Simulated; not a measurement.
# K2FeCl6Na, RPBE: a self-consistent calculation at fixed positions

Program: an electronic-structure code (development build), plane waves with its own PAW datasets. The cell is a known structure type with other elements put in, at an estimated volume. It was generated, and needn't be a real material.

## Input

Lengths are in Å, energies in eV and positions fractional. Keys for the starting density, mixing and convergence are left out.

```yaml
crystal:
  lattice:
    - [0.0, 5.066449, 5.066449]
    - [5.066449, 0.0, 5.066449]
    - [5.066449, 5.066449, 0.0]
  atoms:
    - { symbol: K, position: [0.75, 0.75, 0.75] }
    - { symbol: K, position: [0.25, 0.25, 0.25] }
    - { symbol: Fe, position: [0.0, 0.0, 0.0] }
    - { symbol: Cl, position: [0.7696, 0.7696, 0.2304] }
    - { symbol: Cl, position: [0.2304, 0.2304, 0.7696] }
    - { symbol: Cl, position: [0.2304, 0.7696, 0.7696] }
    - { symbol: Cl, position: [0.7696, 0.2304, 0.2304] }
    - { symbol: Cl, position: [0.7696, 0.2304, 0.7696] }
    - { symbol: Cl, position: [0.2304, 0.7696, 0.2304] }
    - { symbol: Na, position: [0.5, 0.5, 0.5] }
kpoints:
  mp_grid: { grid: [3, 3, 3], shift: [0.0, 0.0, 0.0] }
magnetization:
  spin_polarized: false
scf:
  occupations: { method: fermi_dirac }
  lower_state_search: "off"
hamiltonian:
  pseudopotentials: { kind: paw }
  xc: rpbe
basis:
  ecutwfc: 420
```

## Result

- Free energy: -15571.5945 eV per cell, -1557.1595 eV per atom (its zero depends on the PAW datasets)
- Energy extrapolated to zero smearing: -15571.4656 eV per cell
- Valence electrons: 85
- k-points at the start of the run: 4
- Spin: not polarised

Electrons near each atom are the smooth valence density's integral over a sphere (radii in Å: K 1.40, Fe 1.40, Cl 1.28, Na 1.40). The spheres may overlap, only waves up to 11 Å⁻¹ are summed, and the values aren't ionic charges.

| Atom | Electrons |
|---|---|
| K 1 | 7.78 |
| K 2 | 7.78 |
| Fe 3 | 15.64 |
| Cl 4 | 6.24 |
| Cl 5 | 6.24 |
| Cl 6 | 6.24 |
| Cl 7 | 6.24 |
| Cl 8 | 6.24 |
| Cl 9 | 6.24 |
| Na 10 | 8.28 |

Long-wave Fourier components of the smooth valence density, as its integral over the cell times exp(-iG·r), in electrons:

| h k l | d, Å | Re | Im |
|---|---|---|---|
| 0 0 1 | 5.850 | 10.7 | 0.00 |
| 0 1 0 | 5.850 | 10.7 | 0.00 |
| 1 0 0 | 5.850 | 10.7 | 0.00 |
| 1 1 1 | 5.850 | 10.7 | 0.00 |
| 0 1 1 | 5.066 | 19.1 | 0.00 |
| 1 0 1 | 5.066 | 19.1 | 0.00 |
| 1 1 0 | 5.066 | 19.1 | 0.00 |
| 0 1 -1 | 3.583 | 22.6 | 0.00 |
| 1 0 -1 | 3.583 | 22.6 | 0.00 |
| 1 1 2 | 3.583 | 22.6 | 0.00 |
| 1 2 1 | 3.583 | 22.6 | 0.00 |
| 1 -1 0 | 3.583 | 22.6 | 0.00 |
| 2 1 1 | 3.583 | 22.6 | 0.00 |
| 0 1 2 | 3.055 | 3.89 | 0.00 |

This state isn't known to be the ground state.
